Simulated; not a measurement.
# Au2Br6Cs2, a composed functional: a self-consistent calculation at fixed positions

Program: an electronic-structure code (development build), plane waves with its own PAW datasets. The cell is a slab in vacuum. It was generated, and needn't be a real material.

## Input

Lengths are in Å, energies in eV and positions fractional. Keys for the starting density, mixing and convergence are left out.

```yaml
crystal:
  lattice:
    - [7.86704, 0.0, 0.0]
    - [-3.794366, -6.712763, 0.0]
    - [0.0, 0.0, 21.75851788]
  atoms:
    - { symbol: Au, position: [0.662424, 0.25693, 0.60934839] }
    - { symbol: Au, position: [0.385066, 0.637826, 0.4690742] }
    - { symbol: Br, position: [0.207446, 0.259333, 0.39065161] }
    - { symbol: Br, position: [0.166372, 0.810343, 0.39265663] }
    - { symbol: Br, position: [0.555389, 0.011876, 0.55534077] }
    - { symbol: Br, position: [0.553136, 0.466903, 0.5542873] }
    - { symbol: Br, position: [0.072403, 0.465356, 0.53222959] }
    - { symbol: Br, position: [0.650279, 0.751005, 0.41570992] }
    - { symbol: Cs, position: [0.029337, 0.94957, 0.54617751] }
    - { symbol: Cs, position: [0.685719, 0.299715, 0.40184109] }
kpoints:
  mp_grid: { grid: [3, 3, 1], shift: [0.5, 0.0, 0.0] }
magnetization:
  spin_polarized: false
scf:
  occupations: { method: fermi_dirac, width: 0.0141 }
  lower_state_search: "off"
hamiltonian:
  pseudopotentials: { kind: paw }
  xc: { exchange: r2scan, correlation: pbesol }
efield:
  axis: 3
  dipole_correction: true
basis:
  ecutwfc: 500
```

## Result

- Free energy: -54546.1339 eV per cell, -5454.6134 eV per atom (its zero depends on the PAW datasets)
- Energy extrapolated to zero smearing: -54546.1339 eV per cell
- Valence electrons: 98
- k-points at the start of the run: 5
- Spin: not polarised

Electrons near each atom are the smooth valence density's integral over a sphere (radii in Å: Au 1.40, Br 1.40, Cs 1.40). The spheres may overlap, only waves up to 11 Å⁻¹ are summed, and the values aren't ionic charges.

| Atom | Electrons |
|---|---|
| Au 1 | 18.19 |
| Au 2 | 17.91 |
| Br 3 | 5.96 |
| Br 4 | 5.95 |
| Br 5 | 6.79 |
| Br 6 | 6.13 |
| Br 7 | 6.13 |
| Br 8 | 6.44 |
| Cs 9 | 6.68 |
| Cs 10 | 6.68 |

Long-wave Fourier components of the smooth valence density, as its integral over the cell times exp(-iG·r), in electrons:

| h k l | d, Å | Re | Im |
|---|---|---|---|
| 0 0 1 | 21.759 | -85.0 | -0.50 |
| 0 0 2 | 10.879 | 52.1 | 0.01 |
| 0 0 3 | 7.253 | -14.6 | 1.32 |
| 1 0 0 | 6.849 | -22.4 | 3.38 |
| 1 -1 0 | 6.726 | -12.0 | 2.75 |
| 0 1 0 | 6.713 | -11.2 | -5.84 |
| 1 0 1 | 6.533 | 7.12 | -4.44 |
| 1 0 -1 | 6.533 | 32.3 | 2.71 |
| 1 -1 1 | 6.426 | 16.4 | -14.6 |
| 1 -1 -1 | 6.426 | 1.75 | 3.43 |
| 0 1 1 | 6.414 | 23.3 | 4.07 |
| 0 1 -1 | 6.414 | -1.37 | -0.72 |
| 1 0 2 | 5.796 | 6.44 | -1.40 |
| 1 0 -2 | 5.796 | -31.9 | -9.61 |

This state isn't known to be the ground state.
